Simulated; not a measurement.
# PtCoF6, PBE: a self-consistent calculation at fixed positions

Program: an electronic-structure code (development build), plane waves with its own PAW datasets. The cell is strained, with displaced atoms. It was generated, and needn't be a real material.

## Input

Lengths are in Å, energies in eV and positions fractional. Keys for the starting density, mixing and convergence are left out.

```yaml
crystal:
  lattice:
    - [4.942105, 0.002555, -0.014414]
    - [-2.46884, 4.211927, -0.001918]
    - [-0.014746, -2.8185, 4.542879]
  atoms:
    - { symbol: Pt, position: [0.005027, 0.012378, 0.001507] }
    - { symbol: Co, position: [0.500315, 0.004525, 0.486344] }
    - { symbol: F, position: [0.256244, 0.902496, 0.777542] }
    - { symbol: F, position: [0.848645, 0.108342, 0.775083] }
    - { symbol: F, position: [0.620897, 0.494887, 0.740765] }
    - { symbol: F, position: [0.781134, 0.143062, 0.248887] }
    - { symbol: F, position: [0.109509, 0.890922, 0.239411] }
    - { symbol: F, position: [0.350901, 0.478222, 0.248109] }
kpoints:
  mp_grid: { grid: [5, 5, 4], shift: [0.5, 0.0, 0.0] }
magnetization:
  spin_polarized: false
scf:
  occupations: { method: fermi_dirac }
  lower_state_search: "off"
hamiltonian:
  pseudopotentials: { kind: paw }
  xc: pbe
basis:
  ecutwfc: 420
```

## Result

- Free energy: -22491.4861 eV per cell, -2811.4358 eV per atom (its zero depends on the PAW datasets)
- Energy extrapolated to zero smearing: -22491.3894 eV per cell
- Valence electrons: 77
- k-points at the start of the run: 51
- Spin: not polarised

Electrons near each atom are the smooth valence density's integral over a sphere (radii in Å: Pt 1.40, Co 1.39, F 0.96). The spheres may overlap, only waves up to 11 Å⁻¹ are summed, and the values aren't ionic charges.

| Atom | Electrons |
|---|---|
| Pt 1 | 18.92 |
| Co 2 | 16.92 |
| F 3 | 6.80 |
| F 4 | 6.88 |
| F 5 | 6.75 |
| F 6 | 6.82 |
| F 7 | 6.84 |
| F 8 | 6.86 |

Long-wave Fourier components of the smooth valence density, as the integral over the cell of the density times exp(-iG·r), in electrons:

| h k l | d, Å | Re | Im |
|---|---|---|---|
| 0 0 1 | 4.537 | 1.65 | -1.49 |
| 1 -1 0 | 4.070 | 0.77 | 0.15 |
| 1 0 0 | 4.061 | 0.24 | -0.10 |
| 0 1 -1 | 4.030 | 2.55 | -0.10 |
| 1 0 -1 | 3.626 | 32.3 | 1.11 |
| 1 -1 1 | 3.607 | 30.6 | 0.82 |
| 0 1 0 | 3.575 | 31.3 | -3.52 |
| 1 -1 -1 | 2.663 | 15.3 | 0.88 |
| 0 1 -2 | 2.653 | 15.8 | -3.74 |
| 1 0 1 | 2.651 | 17.0 | -2.87 |
| 2 -1 0 | 2.471 | 6.36 | -0.48 |
| 1 1 -1 | 2.443 | 8.72 | -1.77 |
| 1 -2 1 | 2.441 | 5.39 | 2.19 |
| 1 0 -2 | 2.302 | -3.70 | 0.74 |

This state isn't known to be the ground state. Spin polarisation was switched off, and a magnetic state may lie much lower.
